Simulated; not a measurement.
# Au2Br5Cs2, r2SCAN: a self-consistent calculation at fixed positions

Program: an electronic-structure code (development build), plane waves with its own PAW datasets. The cell is a crystal's, with a point defect. It was generated, and needn't be a real material.

## Input

Lengths are in Å, energies in eV and positions fractional. Keys for the starting density, mixing and convergence are left out.

```yaml
crystal:
  lattice:
    - [0.006426, 7.639211, -0.145651]
    - [7.725064, 0.006426, -0.022891]
    - [3.882426, 3.928951, -5.688493]
  atoms:
    - { symbol: Au, position: [0.006886, 0.004258, 0.008725] }
    - { symbol: Au, position: [0.488341, 0.478272, 0.99368] }
    - { symbol: Br, position: [0.234126, 0.227041, 0.980443] }
    - { symbol: Br, position: [0.2052, 0.765546, 0.000732] }
    - { symbol: Br, position: [0.799046, 0.772174, 0.984939] }
    - { symbol: Br, position: [0.794774, 0.234386, 0.973557] }
    - { symbol: Br, position: [0.688094, 0.717118, 0.592146] }
    - { symbol: Cs, position: [0.778014, 0.219938, 0.531729] }
    - { symbol: Cs, position: [0.261, 0.738973, 0.49657] }
kpoints:
  mp_grid: { grid: [3, 3, 3], shift: [0.5, 0.5, 0.5] }
magnetization:
  spin_polarized: false
scf:
  occupations: { method: gaussian, width: 0.0588 }
  lower_state_search: "off"
hamiltonian:
  pseudopotentials: { kind: paw }
  xc: r2scan
basis:
  ecutwfc: 500
```

## Result

- Free energy: -51670.1451 eV per cell, -5741.1272 eV per atom (its zero depends on the PAW datasets)
- Energy extrapolated to zero smearing: -51670.1413 eV per cell
- Valence electrons: 91
- k-points at the start of the run: 14
- Spin: not polarised

Electrons near each atom are the smooth valence density's integral over a sphere (radii in Å: Au 1.40, Br 1.40, Cs 1.40). The spheres may overlap, only waves up to 11 Å⁻¹ are summed, and the values aren't ionic charges.

| Atom | Electrons |
|---|---|
| Au 1 | 18.11 |
| Au 2 | 17.85 |
| Br 3 | 6.28 |
| Br 4 | 6.19 |
| Br 5 | 6.12 |
| Br 6 | 6.18 |
| Br 7 | 6.30 |
| Cs 8 | 6.67 |
| Cs 9 | 6.67 |

Long-wave Fourier components of the smooth valence density, as its integral over the cell times exp(-iG·r), in electrons:

| h k l | d, Å | Re | Im |
|---|---|---|---|
| 1 0 1 | 6.424 | 1.48 | -8.69 |
| 0 1 1 | 6.377 | 2.61 | -9.38 |
| 0 1 0 | 6.342 | 2.45 | 3.21 |
| 1 0 0 | 6.200 | 3.99 | 3.19 |
| 0 0 1 | 5.601 | 37.5 | 6.01 |
| 1 1 1 | 5.434 | 25.5 | 3.88 |
| 1 -1 0 | 5.426 | 26.4 | 1.59 |
| 1 1 2 | 3.962 | 33.2 | 2.74 |
| 1 -1 1 | 3.943 | 33.0 | -3.26 |
| 0 2 1 | 3.862 | 24.2 | 2.09 |
| 1 -1 -1 | 3.853 | 34.2 | -6.38 |
| 1 1 0 | 3.841 | 33.3 | 0.42 |
| 2 0 1 | 3.817 | 24.8 | -1.25 |
| 1 0 2 | 3.406 | 6.57 | -1.58 |

This state isn't known to be the ground state.
